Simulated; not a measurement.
# Cs2MoBr6, PBE: a self-consistent calculation at fixed positions

Program: an electronic-structure code (development build), plane waves with its own PAW datasets. The cell is a known structure type with other elements put in, at an estimated volume. It was generated, and needn't be a real material.

## Input

Lengths are in Å, energies in eV and positions fractional. Keys for the starting density, mixing and convergence are left out.

```yaml
crystal:
  lattice:
    - [0.0, 5.34878, 5.34878]
    - [5.34878, 0.0, 5.34878]
    - [5.34878, 5.34878, 0.0]
  atoms:
    - { symbol: Cs, position: [0.25, 0.25, 0.25] }
    - { symbol: Cs, position: [0.75, 0.75, 0.75] }
    - { symbol: Mo, position: [0.0, 0.0, 0.0] }
    - { symbol: Br, position: [0.2306, 0.7694, 0.2306] }
    - { symbol: Br, position: [0.2306, 0.7694, 0.7694] }
    - { symbol: Br, position: [0.7694, 0.2306, 0.7694] }
    - { symbol: Br, position: [0.7694, 0.2306, 0.2306] }
    - { symbol: Br, position: [0.2306, 0.2306, 0.7694] }
    - { symbol: Br, position: [0.7694, 0.7694, 0.2306] }
kpoints:
  mp_grid: { grid: [3, 3, 3], shift: [0.0, 0.0, 0.0] }
magnetization:
  spin_polarized: false
scf:
  occupations: { method: gaussian, width: 0.0231 }
  lower_state_search: "off"
hamiltonian:
  pseudopotentials: { kind: paw }
  xc: pbe
total_charge: 1
basis:
  ecutwfc: 420
```

## Result

- Free energy: -33011.0345 eV per cell, -3667.8927 eV per atom (its zero depends on the PAW datasets)
- Energy extrapolated to zero smearing: -33011.0302 eV per cell
- Valence electrons: 73
- k-points at the start of the run: 4
- Spin: not polarised

Electrons near each atom are the smooth valence density's integral over a sphere (radii in Å: Cs 1.40, Mo 1.40, Br 1.40). The spheres may overlap, only waves up to 11 Å⁻¹ are summed, and the values aren't ionic charges.

| Atom | Electrons |
|---|---|
| Cs 1 | 6.67 |
| Cs 2 | 6.67 |
| Mo 3 | 12.57 |
| Br 4 | 6.08 |
| Br 5 | 6.08 |
| Br 6 | 6.08 |
| Br 7 | 6.08 |
| Br 8 | 6.08 |
| Br 9 | 6.08 |

Long-wave Fourier components of the smooth valence density, as its integral over the cell times exp(-iG·r), in electrons:

| h k l | d, Å | Re | Im |
|---|---|---|---|
| 0 1 0 | 6.176 | 15.9 | 0.00 |
| 1 0 0 | 6.176 | 15.9 | 0.00 |
| 0 0 1 | 6.176 | 15.9 | 0.00 |
| 1 1 1 | 6.176 | 15.9 | 0.00 |
| 0 1 1 | 5.349 | 9.87 | 0.00 |
| 1 0 1 | 5.349 | 9.87 | 0.00 |
| 1 1 0 | 5.349 | 9.87 | 0.00 |
| 1 1 2 | 3.782 | 10.4 | 0.00 |
| 1 2 1 | 3.782 | 10.4 | 0.00 |
| 1 -1 0 | 3.782 | 10.4 | 0.00 |
| 2 1 1 | 3.782 | 10.4 | 0.00 |
| 0 1 -1 | 3.782 | 10.4 | 0.00 |
| 1 0 -1 | 3.782 | 10.4 | 0.00 |
| 0 2 1 | 3.225 | 7.32 | 0.00 |

This state isn't known to be the ground state.
